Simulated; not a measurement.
# Ge4Lu4Au4, a composed functional: a self-consistent calculation at fixed positions

Program: an electronic-structure code (development build), plane waves with its own PAW datasets. The cell is strained, with displaced atoms. It was generated, and needn't be a real material.

## Input

Lengths are in Å, energies in eV and positions fractional. Keys for the starting density, mixing and convergence are left out.

```yaml
crystal:
  lattice:
    - [6.484711, 3.67712, 0.193931]
    - [-2.183764, 3.71556, 0.06735]
    - [4.43709, 0.166543, 7.413539]
  atoms:
    - { symbol: Ge, position: [0.00384, 0.639339, 0.295137] }
    - { symbol: Ge, position: [0.51816, 0.103057, 0.28038] }
    - { symbol: Ge, position: [0.445861, 0.950698, 0.802103] }
    - { symbol: Ge, position: [0.916495, 0.424394, 0.813272] }
    - { symbol: Lu, position: [0.025332, 0.990898, 0.977662] }
    - { symbol: Lu, position: [0.510777, 0.529282, 0.992049] }
    - { symbol: Lu, position: [0.242618, 0.741108, 0.498958] }
    - { symbol: Lu, position: [0.801357, 0.301427, 0.476738] }
    - { symbol: Au, position: [0.296605, 0.359042, 0.698712] }
    - { symbol: Au, position: [0.813335, 0.866831, 0.704398] }
    - { symbol: Au, position: [0.277136, 0.047104, 0.21005] }
    - { symbol: Au, position: [0.751947, 0.624193, 0.184192] }
kpoints:
  mp_grid: { grid: [3, 4, 3], shift: [0.5, 0.5, 0.5] }
magnetization:
  spin_polarized: false
scf:
  occupations: { method: gaussian, width: 0.0406 }
  lower_state_search: "off"
hamiltonian:
  pseudopotentials: { kind: paw }
  xc: { exchange: pbe, correlation: lda }
basis:
  ecutwfc: 420
```

## Result

- Free energy: -129555.8208 eV per cell, -10796.3184 eV per atom (its zero depends on the PAW datasets)
- Energy extrapolated to zero smearing: -129555.8196 eV per cell
- Valence electrons: 232
- k-points at the start of the run: 18
- Spin: not polarised

Electrons near each atom are the smooth valence density's integral over a sphere (radii in Å: Ge 1.40, Lu 1.40, Au 1.40). The spheres may overlap, only waves up to 11 Å⁻¹ are summed, and the values aren't ionic charges.

| Atom | Electrons |
|---|---|
| Ge 1 | 13.39 |
| Ge 2 | 13.64 |
| Ge 3 | 13.23 |
| Ge 4 | 13.35 |
| Lu 5 | 22.92 |
| Lu 6 | 23.07 |
| Lu 7 | 22.94 |
| Lu 8 | 23.02 |
| Au 9 | 18.07 |
| Au 10 | 18.21 |
| Au 11 | 18.37 |
| Au 12 | 18.15 |

Long-wave Fourier components of the smooth valence density, as the integral over the cell of the density times exp(-iG·r), in electrons:

| h k l | d, Å | Re | Im |
|---|---|---|---|
| 0 0 1 | 7.340 | 3.98 | 0.34 |
| 1 0 1 | 6.782 | -7.91 | 7.92 |
| 1 0 0 | 6.508 | 6.06 | -0.29 |
| 1 0 2 | 4.189 | 5.47 | 5.44 |
| 0 1 0 | 4.169 | -0.61 | 11.6 |
| 0 1 -1 | 4.099 | 1.11 | 6.71 |
| 1 0 -1 | 3.997 | -11.2 | -0.43 |
| 1 -1 1 | 3.756 | 24.8 | 7.14 |
| 2 0 1 | 3.723 | 41.3 | -12.7 |
| 1 1 0 | 3.702 | 13.3 | -14.1 |
| 0 0 2 | 3.670 | -4.17 | 4.92 |
| 2 0 2 | 3.391 | 11.1 | 21.6 |
| 1 1 1 | 3.377 | -12.9 | -16.0 |
| 1 -1 0 | 3.345 | -2.47 | -28.5 |

This state isn't known to be the ground state.
